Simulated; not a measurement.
# Sr2MoMgF6, r2SCAN: a self-consistent calculation at fixed positions

Program: an electronic-structure code (development build), plane waves with its own PAW datasets. The cell is a known structure type with other elements put in, then strained and with its atoms displaced. It was generated, and needn't be a real material.

## Input

Lengths are in Å, energies in eV and positions fractional. Keys for the starting density, mixing and convergence are left out.

```yaml
crystal:
  lattice:
    - [-0.006443, 5.761053, 0.073758]
    - [5.835881, -0.006831, 0.015765]
    - [2.901499, 2.823982, -4.226122]
  atoms:
    - { symbol: Sr, position: [0.208911, 0.760961, 0.523771] }
    - { symbol: Sr, position: [0.758331, 0.259441, 0.50396] }
    - { symbol: Mo, position: [0.01974, 0.020023, 0.964709] }
    - { symbol: Mg, position: [0.483635, 0.5097, 0.00843] }
    - { symbol: F, position: [0.265857, 0.237649, 0.504244] }
    - { symbol: F, position: [0.7346, 0.737227, 0.500876] }
    - { symbol: F, position: [0.202914, 0.28707, 0.01057] }
    - { symbol: F, position: [0.791942, 0.737675, 0.97865] }
    - { symbol: F, position: [0.249326, 0.793507, 0.997734] }
    - { symbol: F, position: [0.778439, 0.225017, 0.009644] }
kpoints:
  mp_grid: { grid: [4, 4, 4], shift: [0.5, 0.5, 0.5] }
magnetization:
  spin_polarized: false
scf:
  occupations: { method: fermi_dirac }
  lower_state_search: "off"
hamiltonian:
  pseudopotentials: { kind: paw }
  xc: r2scan
basis:
  ecutwfc: 500
```

## Result

- Free energy: -18868.0034 eV per cell, -1886.8003 eV per atom (its zero depends on the PAW datasets)
- Energy extrapolated to zero smearing: -18867.8722 eV per cell
- Valence electrons: 86
- k-points at the start of the run: 32
- Spin: not polarised

Electrons near each atom are the smooth valence density's integral over a sphere (radii in Å: Sr 1.40, Mo 1.40, Mg 1.40, F 0.96). The spheres may overlap, only waves up to 11 Å⁻¹ are summed, and the values aren't ionic charges.

| Atom | Electrons |
|---|---|
| Sr 1 | 8.01 |
| Sr 2 | 8.01 |
| Mo 3 | 13.69 |
| Mg 4 | 9.18 |
| F 5 | 6.80 |
| F 6 | 6.73 |
| F 7 | 6.78 |
| F 8 | 6.79 |
| F 9 | 6.84 |
| F 10 | 6.84 |

Long-wave Fourier components of the smooth valence density, as its integral over the cell times exp(-iG·r), in electrons:

| h k l | d, Å | Re | Im |
|---|---|---|---|
| 1 0 0 | 4.832 | 8.18 | -2.03 |
| 0 1 0 | 4.831 | 3.35 | -0.91 |
| 0 1 1 | 4.805 | 0.89 | 2.10 |
| 1 0 1 | 4.720 | 6.48 | 0.54 |
| 0 0 1 | 4.270 | 17.7 | 3.33 |
| 1 -1 0 | 4.104 | 17.5 | -0.32 |
| 1 1 1 | 4.094 | 17.6 | -0.72 |
| 1 1 0 | 2.988 | 12.7 | -3.05 |
| 1 -1 -1 | 2.980 | 11.2 | 3.37 |
| 1 -1 1 | 2.939 | 12.5 | 6.11 |
| 1 1 2 | 2.923 | 12.3 | -2.80 |
| 0 2 1 | 2.918 | 14.3 | 0.77 |
| 2 0 1 | 2.880 | 13.3 | 3.13 |
| 1 0 -1 | 2.578 | 3.29 | -3.71 |

This state isn't known to be the ground state.
